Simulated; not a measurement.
# Eu2H6SnO6, r2SCAN: a self-consistent calculation at fixed positions

Program: an electronic-structure code (development build), plane waves with its own PAW datasets. The cell is a known structure type with other elements put in, at an estimated volume. It was generated, and needn't be a real material.

## Input

Lengths are in Å, energies in eV and positions fractional. Keys for the starting density, mixing and convergence are left out.

```yaml
crystal:
  lattice:
    - [3.082144, 1.779481, 4.899869]
    - [-3.082144, 1.779481, 4.899869]
    - [0.0, -3.558952, 4.899869]
  atoms:
    - { symbol: Eu, position: [0.3322, 0.3322, 0.3322] }
    - { symbol: Eu, position: [0.6678, 0.6678, 0.6678] }
    - { symbol: H, position: [0.410708, 0.174656, 0.858802] }
    - { symbol: H, position: [0.858802, 0.410708, 0.174656] }
    - { symbol: H, position: [0.174656, 0.858802, 0.410708] }
    - { symbol: H, position: [0.589292, 0.825344, 0.141198] }
    - { symbol: H, position: [0.141198, 0.589292, 0.825344] }
    - { symbol: H, position: [0.825344, 0.141198, 0.589292] }
    - { symbol: Sn, position: [0.0, 0.0, 0.0] }
    - { symbol: O, position: [0.3692, 0.0837, 0.7886] }
    - { symbol: O, position: [0.7886, 0.3692, 0.0837] }
    - { symbol: O, position: [0.0837, 0.7886, 0.3692] }
    - { symbol: O, position: [0.6308, 0.9163, 0.2114] }
    - { symbol: O, position: [0.2114, 0.6308, 0.9163] }
    - { symbol: O, position: [0.9163, 0.2114, 0.6308] }
kpoints:
  mp_grid: { grid: [4, 4, 4], shift: [0.0, 0.0, 0.0] }
magnetization:
  spin_polarized: false
scf:
  occupations: { method: fermi_dirac, width: 0.0122 }
hamiltonian:
  pseudopotentials: { kind: paw }
  xc: r2scan
basis:
  ecutwfc: 500
```

## Result

- Free energy: -27095.8220 eV per cell, -1806.3881 eV per atom (its zero depends on the PAW datasets)
- Energy extrapolated to zero smearing: -27095.8134 eV per cell
- Valence electrons: 90
- k-points at the start of the run: 36 (the crystal's symmetry wasn't imposed)
- Spin: not polarised

Electrons near each atom are the smooth valence density's integral over a sphere (radii in Å: Eu 1.40, H 0.66, Sn 1.40, O 0.95). The spheres may overlap, only waves up to 11 Å⁻¹ are summed, and the values aren't ionic charges.

| Atom | Electrons |
|---|---|
| Eu 1 | 14.86 |
| Eu 2 | 14.86 |
| H 3 | 0.96 |
| H 4 | 0.96 |
| H 5 | 0.96 |
| H 6 | 0.96 |
| H 7 | 0.96 |
| H 8 | 0.96 |
| Sn 9 | 12.57 |
| O 10 | 5.86 |
| O 11 | 5.86 |
| O 12 | 5.86 |
| O 13 | 5.86 |
| O 14 | 5.86 |
| O 15 | 5.86 |

Long-wave Fourier components of the smooth valence density, as its integral over the cell times exp(-iG·r), in electrons:

| h k l | d, Å | Re | Im |
|---|---|---|---|
| 0 0 1 | 5.018 | 2.87 | 0.00 |
| 1 0 0 | 5.018 | 2.85 | 0.00 |
| 0 1 0 | 5.018 | 2.84 | 0.00 |
| 1 1 1 | 4.900 | 35.0 | 0.00 |
| 1 1 0 | 4.319 | 0.56 | 0.00 |
| 1 0 1 | 4.319 | 0.55 | 0.00 |
| 0 1 1 | 4.319 | 0.56 | 0.00 |
| 0 1 -1 | 3.082 | 14.3 | 0.00 |
| 1 0 -1 | 3.082 | 14.3 | 0.00 |
| 1 -1 0 | 3.082 | 14.3 | 0.00 |
| 2 1 1 | 3.027 | -3.86 | 0.00 |
| 1 2 1 | 3.027 | -3.85 | 0.00 |
| 1 1 2 | 3.027 | -3.85 | 0.00 |
| 1 1 -1 | 2.626 | -6.34 | 0.00 |

This state isn't known to be the ground state.
